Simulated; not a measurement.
# Cd2Rh4La8, r2SCAN: a self-consistent calculation at fixed positions

Program: an electronic-structure code (development build), plane waves with its own PAW datasets. The cell is a known structure type with other elements put in, at an estimated volume. It was generated, and needn't be a real material.

## Input

Lengths are in Å, energies in eV and positions fractional. Keys for the starting density, mixing and convergence are left out.

```yaml
crystal:
  lattice:
    - [0.0, 5.660441, 5.660441]
    - [5.660441, 0.0, 5.660441]
    - [5.660441, 5.660441, 0.0]
  atoms:
    - { symbol: Cd, position: [0.0, 0.0, 0.0] }
    - { symbol: Cd, position: [0.25, 0.25, 0.25] }
    - { symbol: Rh, position: [0.625, 0.625, 0.625] }
    - { symbol: Rh, position: [0.125, 0.625, 0.625] }
    - { symbol: Rh, position: [0.625, 0.625, 0.125] }
    - { symbol: Rh, position: [0.625, 0.125, 0.625] }
    - { symbol: La, position: [0.3912, 0.3912, 0.3912] }
    - { symbol: La, position: [0.4236, 0.8588, 0.8588] }
    - { symbol: La, position: [0.3912, 0.3912, 0.8264] }
    - { symbol: La, position: [0.8588, 0.4236, 0.8588] }
    - { symbol: La, position: [0.8264, 0.3912, 0.3912] }
    - { symbol: La, position: [0.8588, 0.8588, 0.8588] }
    - { symbol: La, position: [0.3912, 0.8264, 0.3912] }
    - { symbol: La, position: [0.8588, 0.8588, 0.4236] }
kpoints:
  mp_grid: { grid: [3, 3, 3], shift: [0.0, 0.0, 0.0] }
magnetization:
  spin_polarized: false
scf:
  occupations: { method: cold, width: 0.1183 }
  lower_state_search: "off"
hamiltonian:
  pseudopotentials: { kind: paw }
  xc: r2scan
basis:
  ecutwfc: 500
```

## Result

- Free energy: -92313.6094 eV per cell, -6593.8292 eV per atom (its zero depends on the PAW datasets)
- Energy extrapolated to zero smearing: -92313.6024 eV per cell
- Valence electrons: 196
- k-points at the start of the run: 4
- Spin: not polarised

Electrons near each atom are the smooth valence density's integral over a sphere (radii in Å: Cd 1.40, Rh 1.40, La 1.40). The spheres may overlap, only waves up to 11 Å⁻¹ are summed, and the values aren't ionic charges.

| Atom | Electrons |
|---|---|
| Cd 1 | 19.11 |
| Cd 2 | 19.11 |
| Rh 3 | 16.91 |
| Rh 4 | 16.91 |
| Rh 5 | 16.91 |
| Rh 6 | 16.91 |
| La 7 | 8.56 |
| La 8 | 8.56 |
| La 9 | 8.56 |
| La 10 | 8.56 |
| La 11 | 8.56 |
| La 12 | 8.56 |
| La 13 | 8.56 |
| La 14 | 8.56 |

Long-wave Fourier components of the smooth valence density, as its integral over the cell times exp(-iG·r), in electrons:

| h k l | d, Å | Re | Im |
|---|---|---|---|
| 0 0 1 | 6.536 | -11.0 | 11.0 |
| 0 1 0 | 6.536 | -11.0 | 11.0 |
| 1 0 0 | 6.536 | -11.0 | 11.0 |
| 1 1 1 | 6.536 | -11.0 | -11.0 |
| 0 1 -1 | 4.003 | 33.6 | 0.00 |
| 1 0 -1 | 4.003 | 33.6 | 0.00 |
| 1 1 2 | 4.003 | 33.6 | 0.00 |
| 1 2 1 | 4.003 | 33.6 | 0.00 |
| 1 -1 0 | 4.003 | 33.6 | 0.00 |
| 2 1 1 | 4.003 | 33.6 | 0.00 |
| 0 1 2 | 3.413 | 29.9 | 29.9 |
| 0 2 1 | 3.413 | 29.9 | 29.9 |
| 1 0 2 | 3.413 | 29.9 | 29.9 |
| 1 2 2 | 3.413 | 29.9 | -29.9 |

This state isn't known to be the ground state.
